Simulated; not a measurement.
# ReGa3, r2SCAN0: a self-consistent calculation at fixed positions

Program: an electronic-structure code (development build), plane waves with its own PAW datasets. The cell is a known structure type with other elements put in, at an estimated volume. It was generated, and needn't be a real material.

## Input

Lengths are in Å, energies in eV and positions fractional. Keys for the starting density, mixing and convergence are left out.

```yaml
crystal:
  lattice:
    - [4.14371, 0.0, 0.0]
    - [0.0, 4.14371, 0.0]
    - [0.0, 0.0, 4.14371]
  atoms:
    - { symbol: Re, position: [0.0, 0.0, 0.0], spin: 2.0 }
    - { symbol: Ga, position: [0.0, 0.5, 0.5] }
    - { symbol: Ga, position: [0.5, 0.0, 0.5] }
    - { symbol: Ga, position: [0.5, 0.5, 0.0] }
kpoints:
  mp_grid: { grid: [4, 4, 4], shift: [0, 0, 0] }
magnetization:
  spin_polarized: true
scf:
  occupations: { method: fermi_dirac }
hamiltonian:
  pseudopotentials: { kind: paw }
  xc: r2scan0
basis:
  ecutwfc: 500
```

## Result

- Free energy: -22241.9251 eV per cell, -5560.4813 eV per atom (its zero depends on the PAW datasets)
- Energy extrapolated to zero smearing: -22241.9167 eV per cell
- Valence electrons: 54
- k-points at the start of the run: 10
- Spin: collinear
- Total spin moment of the cell: about 2.0 μB

Electrons near each atom are the smooth valence density's integral over a sphere (radii in Å: Re 1.40, Ga 1.40). The spheres may overlap, only waves up to 11 Å⁻¹ are summed, and the values aren't ionic charges. The spin moments are the program's own, from other spheres that don't overlap.

| Atom | Electrons | Spin moment, μB |
|---|---|---|
| Re 1 | 13.40 | 1.88 |
| Ga 2 | 11.92 | -0.04 |
| Ga 3 | 11.92 | -0.04 |
| Ga 4 | 11.92 | -0.04 |

Long-wave Fourier components of the smooth valence density, as its integral over the cell times exp(-iG·r), in electrons:

| h k l | d, Å | Re | Im |
|---|---|---|---|
| 0 0 1 | 4.144 | 0.29 | 0.00 |
| 0 1 0 | 4.144 | 0.29 | 0.00 |
| 1 0 0 | 4.144 | 0.29 | 0.00 |
| 0 1 1 | 2.930 | -0.97 | 0.00 |
| 0 1 -1 | 2.930 | -0.97 | 0.00 |
| 1 0 1 | 2.930 | -0.97 | 0.00 |
| 1 0 -1 | 2.930 | -0.97 | 0.00 |
| 1 1 0 | 2.930 | -0.97 | 0.00 |
| 1 -1 0 | 2.930 | -0.97 | 0.00 |
| 1 1 1 | 2.392 | 29.8 | 0.00 |
| 1 1 -1 | 2.392 | 29.8 | 0.00 |
| 1 -1 1 | 2.392 | 29.8 | 0.00 |
| 1 -1 -1 | 2.392 | 29.8 | 0.00 |
| 0 0 2 | 2.072 | 26.1 | 0.00 |

This state isn't known to be the ground state.
